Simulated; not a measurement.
# SiSGeF6, a composed functional: a self-consistent calculation at fixed positions

Program: an electronic-structure code (development build), plane waves with its own PAW datasets. The system is an isolated atom, molecule or cluster in a periodic box.

## Input

Lengths are in Å, energies in eV and positions fractional. Keys for the starting density, mixing and convergence are left out.

```yaml
crystal:
  lattice:
    - [17.500807, 0.0, 0.0]
    - [0.0, 14.33352, 0.0]
    - [0.0, 0.0, 16.378437]
  atoms:
    - { symbol: Si, position: [0.416019816, 0.495537169, 0.553858782] }
    - { symbol: S, position: [0.486504137, 0.402875564, 0.486489832] }
    - { symbol: Ge, position: [0.578083941, 0.510152258, 0.447878454] }
    - { symbol: F, position: [0.329963341, 0.446978974, 0.565889758] }
    - { symbol: F, position: [0.407247275, 0.596418309, 0.503933929] }
    - { symbol: F, position: [0.455758352, 0.515114907, 0.64742516] }
    - { symbol: F, position: [0.581098022, 0.597124436, 0.523451348] }
    - { symbol: F, position: [0.670036659, 0.45568502, 0.444828028] }
    - { symbol: F, position: [0.554798055, 0.555404665, 0.35257484] }
kpoints:
  mp_grid: { grid: [1, 1, 1], shift: [0, 0, 0] }
magnetization:
  spin_polarized: false
scf:
  occupations: { method: fixed }
hamiltonian:
  pseudopotentials: { kind: paw }
  xc:
    exchange: pbe
    correlation: pbe
    exx: { coeff: 0.24, omega: 0.254 }
basis:
  ecutwfc: 420
```

## Result

- Free energy: -10687.3434 eV per cell, -1187.4826 eV per atom (its zero depends on the PAW datasets)
- Valence electrons: 66
- k-points at the start of the run: 1
- Spin: not polarised

Electrons near each atom are the smooth valence density's integral over a sphere (radii in Å: Si 1.40, S 1.32, Ge 1.40, F 0.96). The spheres may overlap, only waves up to 11 Å⁻¹ are summed, and the values aren't ionic charges.

| Atom | Electrons |
|---|---|
| Si 1 | 5.63 |
| S 2 | 5.37 |
| Ge 3 | 14.18 |
| F 4 | 6.75 |
| F 5 | 6.76 |
| F 6 | 6.74 |
| F 7 | 6.72 |
| F 8 | 6.70 |
| F 9 | 6.73 |

Long-wave Fourier components of the smooth valence density, as its integral over the cell times exp(-iG·r), in electrons:

| h k l | d, Å | Re | Im |
|---|---|---|---|
| 1 0 0 | 17.501 | -53.0 | 4.09 |
| 0 0 1 | 16.378 | -57.3 | -1.98 |
| 0 1 0 | 14.334 | -60.0 | 4.32 |
| 1 0 1 | 11.958 | 55.5 | -1.90 |
| 1 0 -1 | 11.958 | 35.4 | -5.67 |
| 1 1 0 | 11.089 | 46.6 | -9.32 |
| 1 -1 0 | 11.089 | 49.4 | 0.94 |
| 0 1 1 | 10.786 | 52.8 | -1.51 |
| 0 1 -1 | 10.786 | 50.8 | -5.19 |
| 1 1 1 | 9.182 | -50.3 | 5.61 |
| 1 1 -1 | 9.182 | -29.4 | 10.4 |
| 1 -1 1 | 9.182 | -50.8 | -1.16 |
| 1 -1 -1 | 9.182 | -33.1 | 0.86 |
| 2 0 0 | 8.750 | 24.2 | -7.38 |

This state isn't known to be the ground state.
